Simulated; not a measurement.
# GaHoNi, PBE: a self-consistent calculation at fixed positions

Program: an electronic-structure code (development build), plane waves with its own PAW datasets. The cell is a known structure type with other elements put in, then strained and with its atoms displaced. It was generated, and needn't be a real material.

## Input

Lengths are in Å, energies in eV and positions fractional. Keys for the starting density, mixing and convergence are left out.

```yaml
crystal:
  lattice:
    - [0.010537, 3.117971, 3.103129]
    - [3.121896, 0.003467, 3.110199]
    - [3.145671, 3.148816, -0.020308]
  atoms:
    - { symbol: Ga, position: [0.457601, 0.549499, 0.486959] }
    - { symbol: Ho, position: [0.255725, 0.252413, 0.237038] }
    - { symbol: Ni, position: [0.007967, 0.097775, 0.965101] }
kpoints:
  mp_grid: { grid: [5, 5, 5], shift: [0.0, 0.0, 0.0] }
magnetization:
  spin_polarized: false
scf:
  occupations: { method: fermi_dirac }
  lower_state_search: "off"
hamiltonian:
  pseudopotentials: { kind: paw }
  xc: pbe
basis:
  ecutwfc: 420
```

## Result

- Free energy: -20938.5027 eV per cell, -6979.5009 eV per atom (its zero depends on the PAW datasets)
- Energy extrapolated to zero smearing: -20938.1648 eV per cell
- Valence electrons: 52
- k-points at the start of the run: 63
- Spin: not polarised

Electrons near each atom are the smooth valence density's integral over a sphere (radii in Å: Ga 1.40, Ho 1.40, Ni 1.38). The spheres may overlap, only waves up to 11 Å⁻¹ are summed, and the values aren't ionic charges.

| Atom | Electrons |
|---|---|
| Ga 1 | 12.10 |
| Ho 2 | 19.30 |
| Ni 3 | 17.53 |

Long-wave Fourier components of the smooth valence density, as its integral over the cell times exp(-iG·r), in electrons:

| h k l | d, Å | Re | Im |
|---|---|---|---|
| 0 0 1 | 3.638 | 5.72 | -12.8 |
| 1 1 1 | 3.607 | 2.91 | 8.38 |
| 0 1 0 | 3.601 | 2.36 | -20.6 |
| 1 0 0 | 3.591 | 4.57 | -18.5 |
| 1 0 1 | 3.131 | 8.43 | 4.87 |
| 0 1 1 | 3.128 | 7.87 | -8.40 |
| 1 1 0 | 3.117 | 6.19 | -8.28 |
| 1 1 2 | 2.225 | 29.0 | -0.49 |
| 0 1 -1 | 2.219 | 25.1 | -12.3 |
| 1 0 -1 | 2.213 | 28.7 | -2.89 |
| 1 2 1 | 2.203 | 23.1 | -11.7 |
| 1 -1 0 | 2.201 | 26.3 | 9.88 |
| 2 1 1 | 2.200 | 27.5 | -3.21 |
| 1 0 2 | 1.898 | 2.17 | 9.72 |

This state isn't known to be the ground state.
